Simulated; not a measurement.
# Co3Mo, PBE: a self-consistent calculation at fixed positions

Program: an electronic-structure code (development build), plane waves with its own PAW datasets. The cell is a known structure type with other elements put in, then strained and with its atoms displaced. It was generated, and needn't be a real material.

## Input

Lengths are in Å, energies in eV and positions fractional. Keys for the starting density, mixing and convergence are left out.

```yaml
crystal:
  lattice:
    - [3.600643, 0.046251, -0.16404]
    - [0.046251, 3.776787, 0.032806]
    - [-0.16404, 0.032806, 3.607012]
  atoms:
    - { symbol: Co, position: [0.046677, 0.525765, 0.456758] }
    - { symbol: Co, position: [0.541436, 0.010263, 0.485134] }
    - { symbol: Co, position: [0.510619, 0.542945, 0.947384] }
    - { symbol: Mo, position: [0.066365, 0.982358, 0.098127] }
kpoints:
  mp_grid: { grid: [5, 5, 5], shift: [0.0, 0.0, 0.5] }
magnetization:
  spin_polarized: false
scf:
  occupations: { method: fermi_dirac }
  lower_state_search: "off"
hamiltonian:
  pseudopotentials: { kind: paw }
  xc: pbe
basis:
  ecutwfc: 420
```

## Result

- Free energy: -20333.0100 eV per cell, -5083.2525 eV per atom (its zero depends on the PAW datasets)
- Energy extrapolated to zero smearing: -20332.9378 eV per cell
- Valence electrons: 65
- k-points at the start of the run: 63
- Spin: not polarised

Electrons near each atom are the smooth valence density's integral over a sphere (radii in Å: Co 1.39, Mo 1.40). The spheres may overlap, only waves up to 11 Å⁻¹ are summed, and the values aren't ionic charges.

| Atom | Electrons |
|---|---|
| Co 1 | 17.36 |
| Co 2 | 17.39 |
| Co 3 | 17.03 |
| Mo 4 | 13.21 |

Long-wave Fourier components of the smooth valence density, as its integral over the cell times exp(-iG·r), in electrons:

| h k l | d, Å | Re | Im |
|---|---|---|---|
| 0 1 0 | 3.775 | -3.95 | 6.15 |
| 0 0 1 | 3.595 | -6.47 | -5.83 |
| 1 0 0 | 3.589 | -5.51 | -3.22 |
| 1 0 -1 | 2.664 | -3.21 | 8.17 |
| 1 1 0 | 2.636 | -4.28 | 3.03 |
| 0 1 1 | 2.629 | -6.01 | -2.99 |
| 0 1 -1 | 2.579 | -5.68 | 7.84 |
| 1 -1 0 | 2.567 | -5.96 | 2.82 |
| 1 0 1 | 2.431 | -7.85 | -9.66 |
| 1 1 -1 | 2.182 | 29.8 | -15.8 |
| 1 -1 -1 | 2.172 | 34.3 | -7.76 |
| 1 1 1 | 2.074 | 31.8 | -7.77 |
| 1 -1 1 | 2.016 | 29.1 | 1.32 |
| 0 2 0 | 1.888 | 29.1 | -7.86 |

This state isn't known to be the ground state.
